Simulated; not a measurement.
# SnLuAu, r2SCAN: a self-consistent calculation at fixed positions

Program: an electronic-structure code (development build), plane waves with its own PAW datasets. The cell matches entry 1510228 of the Crystallography Open Database, at 1.041 times its volume per atom.

## Input

Lengths are in Å, energies in eV and positions fractional. Keys for the starting density, mixing and convergence are left out.

```yaml
crystal:
  lattice:
    - [0.0, 3.326994, 3.326994]
    - [3.326994, 0.0, 3.326994]
    - [3.326994, 3.326994, 0.0]
  atoms:
    - { symbol: Sn, position: [0.0, 0.0, 0.0] }
    - { symbol: Lu, position: [0.5, 0.5, 0.5] }
    - { symbol: Au, position: [0.25, 0.25, 0.25] }
kpoints:
  mp_grid: { grid: [5, 5, 5], shift: [0.0, 0.0, 0.0] }
magnetization:
  spin_polarized: false
scf:
  occupations: { method: fermi_dirac }
  lower_state_search: "off"
hamiltonian:
  pseudopotentials: { kind: paw }
  xc: r2scan
basis:
  ecutwfc: 500
```

## Result

- Free energy: -33948.4792 eV per cell, -11316.1597 eV per atom (its zero depends on the PAW datasets)
- Energy extrapolated to zero smearing: -33948.4738 eV per cell
- Valence electrons: 58
- k-points at the start of the run: 10
- Spin: not polarised

Electrons near each atom are the smooth valence density's integral over a sphere (radii in Å: Sn 1.40, Lu 1.40, Au 1.40). The spheres may overlap, only waves up to 11 Å⁻¹ are summed, and the values aren't ionic charges.

| Atom | Electrons |
|---|---|
| Sn 1 | 12.29 |
| Lu 2 | 22.82 |
| Au 3 | 18.04 |

Long-wave Fourier components of the smooth valence density, as its integral over the cell times exp(-iG·r), in electrons:

| h k l | d, Å | Re | Im |
|---|---|---|---|
| 1 1 1 | 3.842 | -9.56 | 14.1 |
| 0 0 1 | 3.842 | -9.56 | -14.1 |
| 0 1 0 | 3.842 | -9.56 | -14.1 |
| 1 0 0 | 3.842 | -9.56 | -14.1 |
| 0 1 1 | 3.327 | 14.3 | 0.00 |
| 1 0 1 | 3.327 | 14.3 | 0.00 |
| 1 1 0 | 3.327 | 14.3 | 0.00 |
| 1 1 2 | 2.353 | 29.8 | 0.00 |
| 1 -1 0 | 2.353 | 29.8 | 0.00 |
| 0 1 -1 | 2.353 | 29.8 | 0.00 |
| 1 0 -1 | 2.353 | 29.8 | 0.00 |
| 1 2 1 | 2.353 | 29.8 | 0.00 |
| 2 1 1 | 2.353 | 29.8 | 0.00 |
| 0 1 2 | 2.006 | -7.41 | 6.93 |

This state isn't known to be the ground state.
